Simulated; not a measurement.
# PtN2C2S2, PBE: a self-consistent calculation at fixed positions

Program: an electronic-structure code (development build), plane waves with its own PAW datasets. The cell is a known structure type with other elements put in, at an estimated volume. It was generated, and needn't be a real material.

## Input

Lengths are in Å, energies in eV and positions fractional. Keys for the starting density, mixing and convergence are left out.

```yaml
crystal:
  lattice:
    - [0.0, 3.734545, 0.0]
    - [5.421411, -1.867273, 0.0]
    - [1.913288, 0.0, -6.064849]
  atoms:
    - { symbol: Pt, position: [0.0, 0.0, 0.0] }
    - { symbol: "N", position: [0.8675, 0.735, 0.8301] }
    - { symbol: "N", position: [0.1325, 0.265, 0.1699] }
    - { symbol: C, position: [0.7633, 0.5266, 0.7914] }
    - { symbol: C, position: [0.2367, 0.4734, 0.2086] }
    - { symbol: S, position: [0.6222, 0.2444, 0.7457] }
    - { symbol: S, position: [0.3778, 0.7556, 0.2543] }
kpoints:
  mp_grid: { grid: [5, 4, 3], shift: [0.5, 0.5, 0.5] }
magnetization:
  spin_polarized: false
scf:
  occupations: { method: fermi_dirac }
  lower_state_search: "off"
hamiltonian:
  pseudopotentials: { kind: paw }
  xc: pbe
basis:
  ecutwfc: 420
```

## Result

- Free energy: -15594.0840 eV per cell, -2227.7263 eV per atom (its zero depends on the PAW datasets)
- Energy extrapolated to zero smearing: -15594.0241 eV per cell
- Valence electrons: 48
- k-points at the start of the run: 30
- Spin: not polarised

Electrons near each atom are the smooth valence density's integral over a sphere (radii in Å: Pt 1.40, N 1.02, C 1.06, S 1.32). The spheres may overlap, only waves up to 11 Å⁻¹ are summed, and the values aren't ionic charges.

| Atom | Electrons |
|---|---|
| Pt 1 | 17.07 |
| N 2 | 5.24 |
| N 3 | 5.24 |
| C 4 | 4.65 |
| C 5 | 4.65 |
| S 6 | 5.68 |
| S 7 | 5.68 |

Long-wave Fourier components of the smooth valence density, as its integral over the cell times exp(-iG·r), in electrons:

| h k l | d, Å | Re | Im |
|---|---|---|---|
| 0 0 1 | 6.065 | 21.5 | 0.00 |
| 0 1 0 | 5.170 | 8.02 | 0.00 |
| 0 1 1 | 4.693 | 12.4 | 0.00 |
| 1 -1 0 | 3.513 | 13.1 | 0.00 |
| 1 0 0 | 3.513 | 13.1 | 0.00 |
| 0 1 -1 | 3.455 | 11.4 | 0.00 |
| 1 0 1 | 3.184 | 0.86 | 0.00 |
| 1 -1 -1 | 3.184 | 0.87 | 0.00 |
| 0 1 2 | 3.046 | 8.76 | 0.00 |
| 0 0 2 | 3.032 | -1.67 | 0.00 |
| 1 -1 1 | 2.913 | 24.4 | 0.00 |
| 1 0 -1 | 2.913 | 24.4 | 0.00 |
| 0 2 1 | 2.688 | 10.5 | 0.00 |
| 0 2 0 | 2.585 | 3.04 | 0.00 |

This state isn't known to be the ground state.
